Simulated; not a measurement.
# Be2O2, PBE with spin-orbit coupling: a self-consistent calculation at fixed positions

Program: an electronic-structure code (development build), plane waves with its own PAW datasets. The cell matches entry 9015790 of the Crystallography Open Database, at 0.973 times its volume per atom.

## Input

Lengths are in Å, energies in eV and positions fractional. Keys for the starting density, mixing and convergence are left out.

```yaml
crystal:
  lattice:
    - [2.67517885, 0.0, 0.0]
    - [-1.33758942, 2.31677106, 0.0]
    - [0.0, 0.0, 4.34446588]
  atoms:
    - { symbol: Be, position: [0.33333, 0.66667, 0.0] }
    - { symbol: Be, position: [0.66666, 0.33333, 0.5] }
    - { symbol: O, position: [0.33333, 0.66667, 0.3773] }
    - { symbol: O, position: [0.66666, 0.33333, 0.8773] }
kpoints:
  mp_grid: { grid: [8, 8, 4], shift: [0.0, 0.0, 0.0] }
magnetization:
  noncollinear: true
  spin_orbit: true
scf:
  occupations: { method: fermi_dirac }
hamiltonian:
  pseudopotentials: { kind: paw_fr }
  xc: pbe
basis:
  ecutwfc: 420
```

## Result

- Free energy: -1326.3800 eV per cell, -331.5950 eV per atom (its zero depends on the PAW datasets)
- Energy extrapolated to zero smearing: -1326.3800 eV per cell
- Valence electrons: 16
- k-points at the start of the run: 30
- Spin: spinor wavefunctions, with every site's spin moment under 0.01 μB

Electrons near each atom are the smooth valence density's integral over a sphere (radii in Å: Be 1.31, O 0.95). The spheres may overlap, only waves up to 11 Å⁻¹ are summed, and the values aren't ionic charges.

| Atom | Electrons |
|---|---|
| Be 1 | 4.62 |
| Be 2 | 4.62 |
| O 3 | 5.96 |
| O 4 | 5.96 |

Long-wave Fourier components of the smooth valence density, as its integral over the cell times exp(-iG·r), in electrons:

| h k l | d, Å | Re | Im |
|---|---|---|---|
| 1 -1 0 | 2.317 | -3.96 | 0.00 |
| 1 0 0 | 2.317 | -3.96 | 0.00 |
| 0 1 0 | 2.317 | -3.96 | 0.00 |
| 0 0 2 | 2.172 | 0.56 | 6.92 |
| 1 -1 1 | 2.044 | 3.86 | -3.74 |
| 1 -1 -1 | 2.044 | -3.86 | -3.74 |
| 1 0 1 | 2.044 | -3.86 | 3.74 |
| 1 0 -1 | 2.044 | 3.86 | 3.74 |
| 0 1 1 | 2.044 | 3.86 | -3.74 |
| 0 1 -1 | 2.044 | -3.86 | -3.74 |
| 1 0 2 | 1.585 | -0.06 | -2.05 |
| 1 0 -2 | 1.585 | -0.06 | 2.05 |
| 1 -1 2 | 1.585 | -0.06 | -2.05 |
| 1 -1 -2 | 1.585 | -0.06 | 2.05 |

This state isn't known to be the ground state.
